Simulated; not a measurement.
# CH4, a composed functional: a self-consistent calculation at fixed positions

Program: an electronic-structure code (development build), plane waves with its own PAW datasets. The system is an isolated atom, molecule or cluster in a periodic box.

## Input

Lengths are in Å, energies in eV and positions fractional. Keys for the starting density, mixing and convergence are left out.

```yaml
crystal:
  lattice:
    - [12.248605, 0.0, 0.0]
    - [0.0, 12.283119, 0.0]
    - [0.0, 0.0, 12.343857]
  atoms:
    - { symbol: C, position: [0.473025768, 0.506157813, 0.520235083] }
    - { symbol: H, position: [0.444095715, 0.434440058, 0.539628747] }
    - { symbol: H, position: [0.435664211, 0.565559942, 0.567697581] }
    - { symbol: H, position: [0.462134792, 0.529365037, 0.432302419] }
    - { symbol: H, position: [0.564335789, 0.517697475, 0.528487024] }
kpoints:
  mp_grid: { grid: [1, 1, 1], shift: [0.0, 0.0, 0.0] }
magnetization:
  spin_polarized: false
scf:
  occupations: { method: fermi_dirac, width: 0.011 }
  lower_state_search: "off"
hamiltonian:
  pseudopotentials: { kind: paw }
  xc:
    exchange: { pbe: { weight: 1.0, kappa: 1.082, mu: 0.2602 } }
    correlation: pbesol
basis:
  ecutwfc: 420
```

## Result

- Free energy: -320.3599 eV per cell, -64.0720 eV per atom (its zero depends on the PAW datasets)
- Energy extrapolated to zero smearing: -320.3599 eV per cell
- Valence electrons: 8
- k-points at the start of the run: 1
- Spin: not polarised

Electrons near each atom are the smooth valence density's integral over a sphere (radii in Å: C 1.06, H 0.66). The spheres may overlap, only waves up to 11 Å⁻¹ are summed, and the values aren't ionic charges.

| Atom | Electrons |
|---|---|
| C 1 | 4.69 |
| H 2 | 1.03 |
| H 3 | 0.94 |
| H 4 | 0.83 |
| H 5 | 0.83 |

Long-wave Fourier components of the smooth valence density, as its integral over the cell times exp(-iG·r), in electrons:

| h k l | d, Å | Re | Im |
|---|---|---|---|
| 0 0 1 | 12.344 | -7.53 | 0.90 |
| 0 1 0 | 12.283 | -7.59 | 0.43 |
| 1 0 0 | 12.249 | -7.48 | -1.21 |
| 0 1 1 | 8.707 | 7.11 | -1.22 |
| 0 1 -1 | 8.707 | 7.18 | 0.45 |
| 1 0 1 | 8.695 | 7.19 | 0.30 |
| 1 0 -1 | 8.695 | 6.90 | 1.95 |
| 1 1 0 | 8.673 | 7.15 | 0.73 |
| 1 -1 0 | 8.673 | 7.05 | 1.52 |
| 1 1 1 | 7.097 | -6.83 | 0.08 |
| 1 1 -1 | 7.097 | -6.63 | -1.46 |
| 1 -1 1 | 7.097 | -6.81 | -0.64 |
| 1 -1 -1 | 7.097 | -6.50 | -2.15 |
| 0 0 2 | 6.172 | 6.27 | -1.62 |

This state isn't known to be the ground state.
